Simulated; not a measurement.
# AlRb2KF6, PBE: a self-consistent calculation at fixed positions

Program: an electronic-structure code (development build), plane waves with its own PAW datasets. The cell is a known structure type with other elements put in, at an estimated volume. It was generated, and needn't be a real material.

## Input

Lengths are in Å, energies in eV and positions fractional. Keys for the starting density, mixing and convergence are left out.

```yaml
crystal:
  lattice:
    - [0.0, 4.51237, 4.51237]
    - [4.51237, 0.0, 4.51237]
    - [4.51237, 4.51237, 0.0]
  atoms:
    - { symbol: Al, position: [0.0, 0.0, 0.0] }
    - { symbol: Rb, position: [0.25, 0.25, 0.25] }
    - { symbol: Rb, position: [0.75, 0.75, 0.75] }
    - { symbol: K, position: [0.5, 0.5, 0.5] }
    - { symbol: F, position: [0.76, 0.24, 0.24] }
    - { symbol: F, position: [0.24, 0.76, 0.24] }
    - { symbol: F, position: [0.24, 0.76, 0.76] }
    - { symbol: F, position: [0.76, 0.24, 0.76] }
    - { symbol: F, position: [0.24, 0.24, 0.76] }
    - { symbol: F, position: [0.76, 0.76, 0.24] }
kpoints:
  mp_grid: { grid: [4, 4, 4], shift: [0.0, 0.0, 0.0] }
magnetization:
  spin_polarized: false
scf:
  occupations: { method: fermi_dirac }
  lower_state_search: "off"
hamiltonian:
  pseudopotentials: { kind: paw }
  xc: pbe
basis:
  ecutwfc: 420
```

## Result

- Free energy: -13471.5133 eV per cell, -1347.1513 eV per atom (its zero depends on the PAW datasets)
- Energy extrapolated to zero smearing: -13471.5133 eV per cell
- Valence electrons: 72
- k-points at the start of the run: 8
- Spin: not polarised

Electrons near each atom are the smooth valence density's integral over a sphere (radii in Å: Al 1.40, Rb 1.40, K 1.40, F 0.96). The spheres may overlap, only waves up to 11 Å⁻¹ are summed, and the values aren't ionic charges.

| Atom | Electrons |
|---|---|
| Al 1 | 1.71 |
| Rb 2 | 7.44 |
| Rb 3 | 7.44 |
| K 4 | 8.07 |
| F 5 | 6.66 |
| F 6 | 6.66 |
| F 7 | 6.66 |
| F 8 | 6.66 |
| F 9 | 6.66 |
| F 10 | 6.66 |

Long-wave Fourier components of the smooth valence density, as its integral over the cell times exp(-iG·r), in electrons:

| h k l | d, Å | Re | Im |
|---|---|---|---|
| 0 0 1 | 5.210 | -3.29 | 0.00 |
| 0 1 0 | 5.210 | -3.29 | 0.00 |
| 1 0 0 | 5.210 | -3.29 | 0.00 |
| 1 1 1 | 5.210 | -3.29 | 0.00 |
| 0 1 1 | 4.512 | 8.55 | 0.00 |
| 1 0 1 | 4.512 | 8.55 | 0.00 |
| 1 1 0 | 4.512 | 8.55 | 0.00 |
| 0 1 -1 | 3.191 | 3.53 | 0.00 |
| 1 0 -1 | 3.191 | 3.53 | 0.00 |
| 1 1 2 | 3.191 | 3.53 | 0.00 |
| 1 2 1 | 3.191 | 3.53 | 0.00 |
| 1 -1 0 | 3.191 | 3.53 | 0.00 |
| 2 1 1 | 3.191 | 3.53 | 0.00 |
| 0 1 2 | 2.721 | -5.14 | 0.00 |

This state isn't known to be the ground state.
